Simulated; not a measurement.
# Ag4S6Si2, PBE: a self-consistent calculation at fixed positions

Program: an electronic-structure code (development build), plane waves with its own PAW datasets. The cell is a known structure type with other elements put in, then strained and with its atoms displaced. It was generated, and needn't be a real material.

## Input

Lengths are in Å, energies in eV and positions fractional. Keys for the starting density, mixing and convergence are left out.

```yaml
crystal:
  lattice:
    - [3.328373, 5.567511, -0.018622]
    - [3.358487, -5.585171, 0.044432]
    - [3.111137, 0.029892, -6.523488]
  atoms:
    - { symbol: Ag, position: [0.492485, 0.954351, 0.857289] }
    - { symbol: Ag, position: [0.947597, 0.48953, 0.354847] }
    - { symbol: S, position: [0.805959, 0.044318, 0.551504] }
    - { symbol: S, position: [0.056084, 0.803585, 0.048861] }
    - { symbol: Ag, position: [0.13856, 0.278524, 0.909426] }
    - { symbol: Ag, position: [0.272837, 0.156017, 0.387921] }
    - { symbol: Si, position: [0.609673, 0.805361, 0.38924] }
    - { symbol: Si, position: [0.805252, 0.610532, 0.899551] }
    - { symbol: S, position: [0.728327, 0.216958, 0.031972] }
    - { symbol: S, position: [0.218913, 0.744741, 0.545547] }
    - { symbol: S, position: [0.505714, 0.425177, 0.591851] }
    - { symbol: S, position: [0.423481, 0.501231, 0.097522] }
kpoints:
  mp_grid: { grid: [4, 4, 3], shift: [0.0, 0.5, 0.0] }
magnetization:
  spin_polarized: false
scf:
  occupations: { method: fermi_dirac }
  lower_state_search: "off"
hamiltonian:
  pseudopotentials: { kind: paw }
  xc: pbe
basis:
  ecutwfc: 420
```

## Result

- Free energy: -37046.6134 eV per cell, -3087.2178 eV per atom (its zero depends on the PAW datasets)
- Energy extrapolated to zero smearing: -37046.5083 eV per cell
- Valence electrons: 120
- k-points at the start of the run: 24
- Spin: not polarised

Electrons near each atom are the smooth valence density's integral over a sphere (radii in Å: Ag 1.40, S 1.32, Si 1.40). The spheres may overlap, only waves up to 11 Å⁻¹ are summed, and the values aren't ionic charges.

| Atom | Electrons |
|---|---|
| Ag 1 | 18.11 |
| Ag 2 | 18.04 |
| S 3 | 5.41 |
| S 4 | 5.45 |
| Ag 5 | 18.04 |
| Ag 6 | 18.09 |
| Si 7 | 3.23 |
| Si 8 | 3.33 |
| S 9 | 5.35 |
| S 10 | 5.27 |
| S 11 | 5.30 |
| S 12 | 5.40 |

Long-wave Fourier components of the smooth valence density, as the integral over the cell of the density times exp(-iG·r), in electrons:

| h k l | d, Å | Re | Im |
|---|---|---|---|
| 0 0 1 | 6.535 | 1.71 | -1.83 |
| 1 -1 0 | 5.576 | -8.34 | 0.78 |
| 0 1 0 | 5.337 | 2.48 | -21.2 |
| 1 0 0 | 5.294 | 3.74 | -19.5 |
| 1 0 1 | 5.187 | -5.46 | -16.5 |
| 0 1 1 | 5.183 | 2.86 | 15.2 |
| 1 -1 1 | 4.266 | -17.9 | 13.6 |
| 1 -1 -1 | 4.218 | 15.6 | 18.3 |
| 0 1 -1 | 3.540 | 9.28 | -16.2 |
| 1 0 -1 | 3.513 | -5.24 | 14.3 |
| 1 0 2 | 3.420 | 21.0 | 2.04 |
| 0 1 2 | 3.407 | 21.1 | 0.66 |
| 1 1 1 | 3.341 | -1.74 | 1.21 |
| 0 0 2 | 3.268 | 14.5 | 41.8 |

This state isn't known to be the ground state.
